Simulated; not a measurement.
# Ag6Se4Rb2, PBE: a self-consistent calculation at fixed positions

Program: an electronic-structure code (development build), plane waves with its own PAW datasets. The cell is a known structure type with other elements put in, at an estimated volume. It was generated, and needn't be a real material.

## Input

Lengths are in Å, energies in eV and positions fractional. Keys for the starting density, mixing and convergence are left out.

```yaml
crystal:
  lattice:
    - [0.0, 4.506659, 0.0]
    - [8.563336, -2.25333, 0.0]
    - [3.501216, 0.0, -8.232359]
  atoms:
    - { symbol: Ag, position: [0.6925, 0.385, 0.542] }
    - { symbol: Ag, position: [0.3075, 0.615, 0.458] }
    - { symbol: Se, position: [0.5204, 0.0408, 0.7735] }
    - { symbol: Se, position: [0.4796, 0.9592, 0.2265] }
    - { symbol: Se, position: [0.2018, 0.4036, 0.2991] }
    - { symbol: Se, position: [0.7982, 0.5964, 0.7009] }
    - { symbol: Ag, position: [0.0622, 0.1244, 0.5922] }
    - { symbol: Ag, position: [0.9378, 0.8756, 0.4078] }
    - { symbol: Rb, position: [0.1347, 0.2694, 0.9535] }
    - { symbol: Rb, position: [0.8653, 0.7306, 0.0465] }
    - { symbol: Ag, position: [0.5878, 0.1756, 0.3745] }
    - { symbol: Ag, position: [0.4122, 0.8244, 0.6255] }
kpoints:
  mp_grid: { grid: [4, 3, 3], shift: [0.0, 0.0, 0.0] }
magnetization:
  spin_polarized: false
scf:
  occupations: { method: fermi_dirac }
  lower_state_search: "off"
hamiltonian:
  pseudopotentials: { kind: paw }
  xc: pbe
basis:
  ecutwfc: 420
```

## Result

- Free energy: -73959.2822 eV per cell, -6163.2735 eV per atom (its zero depends on the PAW datasets)
- Energy extrapolated to zero smearing: -73959.2703 eV per cell
- Valence electrons: 196
- k-points at the start of the run: 19
- Spin: not polarised

Electrons near each atom are the smooth valence density's integral over a sphere (radii in Å: Ag 1.40, Se 1.40, Rb 1.40). The spheres may overlap, only waves up to 11 Å⁻¹ are summed, and the values aren't ionic charges.

| Atom | Electrons |
|---|---|
| Ag 1 | 17.99 |
| Ag 2 | 17.99 |
| Se 3 | 14.96 |
| Se 4 | 14.96 |
| Se 5 | 14.91 |
| Se 6 | 14.91 |
| Ag 7 | 18.01 |
| Ag 8 | 18.01 |
| Rb 9 | 7.46 |
| Rb 10 | 7.46 |
| Ag 11 | 18.01 |
| Ag 12 | 18.01 |

Long-wave Fourier components of the smooth valence density, as its integral over the cell times exp(-iG·r), in electrons:

| h k l | d, Å | Re | Im |
|---|---|---|---|
| 0 0 1 | 8.232 | -79.3 | 0.00 |
| 0 1 0 | 7.880 | 17.1 | 0.00 |
| 0 1 1 | 7.295 | -3.64 | 0.00 |
| 0 1 -1 | 4.827 | 10.0 | 0.00 |
| 0 1 2 | 4.428 | -4.73 | 0.00 |
| 1 0 0 | 4.333 | -19.0 | 0.00 |
| 1 -1 0 | 4.333 | -19.0 | 0.00 |
| 0 2 1 | 4.263 | 25.1 | 0.00 |
| 0 0 2 | 4.116 | 1.67 | 0.00 |
| 1 0 1 | 4.017 | -7.89 | 0.00 |
| 1 -1 -1 | 4.017 | -7.89 | 0.00 |
| 0 2 0 | 3.940 | 6.66 | 0.00 |
| 1 0 -1 | 3.675 | 19.1 | 0.00 |
| 1 -1 1 | 3.675 | 19.1 | 0.00 |

This state isn't known to be the ground state.
